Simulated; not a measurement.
# Ta6B8, r2SCAN: a self-consistent calculation at fixed positions

Program: an electronic-structure code (development build), plane waves with its own PAW datasets. The cell is a slab in vacuum. It was generated, and needn't be a real material.

## Input

Lengths are in Å, energies in eV and positions fractional. Keys for the starting density, mixing and convergence are left out.

```yaml
crystal:
  lattice:
    - [8.11934, 0.0, 0.0]
    - [-0.401403, 2.929395, 0.0]
    - [0.0, 0.0, 22.8943017]
  atoms:
    - { symbol: Ta, position: [0.439219, 0.257414, 0.4623255] }
    - { symbol: Ta, position: [0.559012, 0.368012, 0.60497925] }
    - { symbol: Ta, position: [0.654476, 0.810081, 0.37127143] }
    - { symbol: Ta, position: [0.765369, 0.927203, 0.51232189] }
    - { symbol: Ta, position: [0.103305, 0.565233, 0.48648525] }
    - { symbol: Ta, position: [0.226325, 0.70746, 0.62872858] }
    - { symbol: B, position: [0.938322, 0.987637, 0.42258904] }
    - { symbol: B, position: [0.056294, 0.091294, 0.56555429] }
    - { symbol: B, position: [0.151774, 0.09014, 0.40971201] }
    - { symbol: B, position: [0.271791, 0.207827, 0.54992117] }
    - { symbol: B, position: [0.81587, 0.428439, 0.43264211] }
    - { symbol: B, position: [0.939085, 0.502922, 0.57664816] }
    - { symbol: B, position: [0.280684, 0.637206, 0.39882172] }
    - { symbol: B, position: [0.399223, 0.73487, 0.54055896] }
kpoints:
  mp_grid: { grid: [3, 6, 1], shift: [0.0, 0.5, 0.0] }
magnetization:
  spin_polarized: false
scf:
  occupations: { method: fermi_dirac }
  lower_state_search: "off"
hamiltonian:
  pseudopotentials: { kind: paw }
  xc: r2scan
efield:
  axis: 3
  dipole_correction: true
  amplitude: 0.289
basis:
  ecutwfc: 500
```

## Result

- Free energy: -60913.9621 eV per cell, -4350.9973 eV per atom (its zero depends on the PAW datasets)
- Energy extrapolated to zero smearing: -60913.8190 eV per cell
- Valence electrons: 102
- k-points at the start of the run: 9
- Spin: not polarised

Electrons near each atom are the smooth valence density's integral over a sphere (radii in Å: Ta 1.40, B 1.15). The spheres may overlap, only waves up to 11 Å⁻¹ are summed, and the values aren't ionic charges.

| Atom | Electrons |
|---|---|
| Ta 1 | 11.31 |
| Ta 2 | 11.02 |
| Ta 3 | 11.00 |
| Ta 4 | 11.21 |
| Ta 5 | 11.55 |
| Ta 6 | 11.16 |
| B 7 | 3.20 |
| B 8 | 3.40 |
| B 9 | 3.16 |
| B 10 | 3.42 |
| B 11 | 3.16 |
| B 12 | 2.96 |
| B 13 | 2.83 |
| B 14 | 3.22 |

Long-wave Fourier components of the smooth valence density, as the integral over the cell of the density times exp(-iG·r), in electrons:

| h k l | d, Å | Re | Im |
|---|---|---|---|
| 0 0 1 | 22.894 | -87.1 | 2.94 |
| 0 0 2 | 11.447 | 51.1 | -3.76 |
| 1 0 0 | 8.044 | -8.98 | -3.05 |
| 0 0 3 | 7.631 | -13.8 | 1.63 |
| 1 0 1 | 7.589 | 15.7 | 2.91 |
| 1 0 -1 | 7.589 | -4.05 | 2.09 |
| 1 0 2 | 6.582 | -10.2 | -1.23 |
| 1 0 -2 | 6.582 | 13.3 | -1.12 |
| 0 0 4 | 5.724 | -7.85 | 2.51 |
| 1 0 3 | 5.536 | -4.46 | -1.01 |
| 1 0 -3 | 5.536 | -12.7 | 0.65 |
| 1 0 4 | 4.664 | 18.8 | 2.07 |
| 1 0 -4 | 4.664 | 3.79 | -0.15 |
| 0 0 5 | 4.579 | 9.42 | -6.73 |

This state isn't known to be the ground state.
